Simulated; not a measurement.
# KCa4P3, a composed functional: a self-consistent calculation at fixed positions

Program: an electronic-structure code (development build), plane waves with its own PAW datasets. The cell is a known structure type with other elements put in, at an estimated volume. It was generated, and needn't be a real material.

## Input

Lengths are in Å, energies in eV and positions fractional. Keys for the starting density, mixing and convergence are left out.

```yaml
crystal:
  lattice:
    - [4.421551, 0.0, 0.0]
    - [-2.210776, 3.829177, 0.0]
    - [0.0, -2.552781, 12.454175]
  atoms:
    - { symbol: K, position: [0.5, 0.0, 0.5] }
    - { symbol: Ca, position: [0.30324, 0.60648, 0.90972] }
    - { symbol: Ca, position: [0.69676, 0.39352, 0.09028] }
    - { symbol: Ca, position: [0.08656, 0.17312, 0.25968] }
    - { symbol: Ca, position: [0.91344, 0.82688, 0.74032] }
    - { symbol: P, position: [0.23407, 0.46814, 0.70221] }
    - { symbol: P, position: [0.76593, 0.53186, 0.29779] }
    - { symbol: P, position: [0.0, 0.0, 0.0] }
kpoints:
  mp_grid: { grid: [3, 3, 1], shift: [0, 0, 0] }
magnetization:
  spin_polarized: false
scf:
  occupations: { method: methfessel_paxton, width: 0.081 }
hamiltonian:
  pseudopotentials: { kind: paw }
  xc:
    exchange: pbe
    correlation: pbe
    exx: [{ coeff: 0.377, omega: 0.476 }, { coeff: 0.092 }]
basis:
  ecutwfc: 420
```

## Result

The hybrid ran on the mesh above. Its free energy and density were then corrected to a 5×5×2 mesh, by adding the change that a PBE run showed between the two meshes.

- Free energy: -11086.9254 eV per cell, -1385.8657 eV per atom (its zero depends on the PAW datasets)
- Valence electrons: 64
- k-points at the start of the run: 4
- Spin: not polarised

Electrons near each atom are the smooth valence density's integral over a sphere (radii in Å: K 1.40, Ca 1.40, P 1.39). The spheres may overlap, only waves up to 11 Å⁻¹ are summed, and the values aren't ionic charges.

| Atom | Electrons |
|---|---|
| K 1 | 7.82 |
| Ca 2 | 8.63 |
| Ca 3 | 8.63 |
| Ca 4 | 8.65 |
| Ca 5 | 8.65 |
| P 6 | 4.70 |
| P 7 | 4.70 |
| P 8 | 4.69 |

Long-wave Fourier components of the smooth valence density, as its integral over the cell times exp(-iG·r), in electrons:

| h k l | d, Å | Re | Im |
|---|---|---|---|
| 0 0 1 | 12.454 | 8.22 | 0.00 |
| 0 0 2 | 6.227 | -5.05 | 0.00 |
| 0 0 3 | 4.151 | 2.69 | 0.00 |
| 0 1 -1 | 3.809 | 4.33 | 0.00 |
| 1 -1 0 | 3.809 | 4.32 | 0.00 |
| 1 0 0 | 3.809 | 4.32 | 0.00 |
| 0 1 0 | 3.751 | -1.04 | 0.00 |
| 1 0 -1 | 3.751 | -1.04 | 0.00 |
| 1 -1 1 | 3.751 | -1.04 | 0.00 |
| 0 1 -2 | 3.543 | 9.09 | 0.00 |
| 1 -1 -1 | 3.543 | 9.09 | 0.00 |
| 1 0 1 | 3.543 | 9.09 | 0.00 |
| 0 1 1 | 3.408 | -24.5 | 0.00 |
| 1 0 -2 | 3.408 | -24.5 | 0.00 |

This state isn't known to be the ground state.
